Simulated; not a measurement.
# AlW3, PBE: a self-consistent calculation at fixed positions

Program: an electronic-structure code (development build), plane waves with its own PAW datasets. The cell is a known structure type with other elements put in, at an estimated volume. It was generated, and needn't be a real material.

## Input

Lengths are in Å, energies in eV and positions fractional. Keys for the starting density, mixing and convergence are left out.

```yaml
crystal:
  lattice:
    - [0.0, 4.418277, 0.0]
    - [4.418277, 0.0, 0.0]
    - [2.209139, 2.209139, -4.280675]
  atoms:
    - { symbol: Al, position: [0.0, 0.0, 0.0] }
    - { symbol: W, position: [0.5, 0.5, 0.0] }
    - { symbol: W, position: [0.25, 0.75, 0.5] }
    - { symbol: W, position: [0.75, 0.25, 0.5] }
kpoints:
  mp_grid: { grid: [5, 5, 4], shift: [0.5, 0.5, 0.0] }
magnetization:
  spin_polarized: false
scf:
  occupations: { method: fermi_dirac, width: 0.0397 }
  lower_state_search: "off"
hamiltonian:
  pseudopotentials: { kind: paw }
  xc: pbe
basis:
  ecutwfc: 420
```

## Result

- Free energy: -31688.1864 eV per cell, -7922.0466 eV per atom (its zero depends on the PAW datasets)
- Energy extrapolated to zero smearing: -31688.1790 eV per cell
- Valence electrons: 45
- k-points at the start of the run: 33
- Spin: not polarised

Electrons near each atom are the smooth valence density's integral over a sphere (radii in Å: Al 1.40, W 1.40). The spheres may overlap, only waves up to 11 Å⁻¹ are summed, and the values aren't ionic charges.

| Atom | Electrons |
|---|---|
| Al 1 | 1.91 |
| W 2 | 12.00 |
| W 3 | 11.99 |
| W 4 | 11.99 |

Long-wave Fourier components of the smooth valence density, as its integral over the cell times exp(-iG·r), in electrons:

| h k l | d, Å | Re | Im |
|---|---|---|---|
| 0 0 1 | 4.281 | -8.61 | 0.00 |
| 0 1 0 | 3.926 | -8.26 | 0.00 |
| 1 0 0 | 3.926 | -8.26 | 0.00 |
| 0 1 1 | 3.926 | -8.26 | 0.00 |
| 1 0 1 | 3.926 | -8.26 | 0.00 |
| 1 1 1 | 3.124 | -7.02 | 0.00 |
| 1 -1 0 | 3.124 | -7.03 | 0.00 |
| 1 1 0 | 2.524 | 17.3 | 0.00 |
| 1 1 2 | 2.524 | 17.3 | 0.00 |
| 1 -1 1 | 2.524 | 17.3 | 0.00 |
| 1 -1 -1 | 2.524 | 17.3 | 0.00 |
| 0 1 -1 | 2.397 | -5.19 | 0.00 |
| 1 0 -1 | 2.397 | -5.19 | 0.00 |
| 0 1 2 | 2.397 | -5.19 | 0.00 |

This state isn't known to be the ground state.
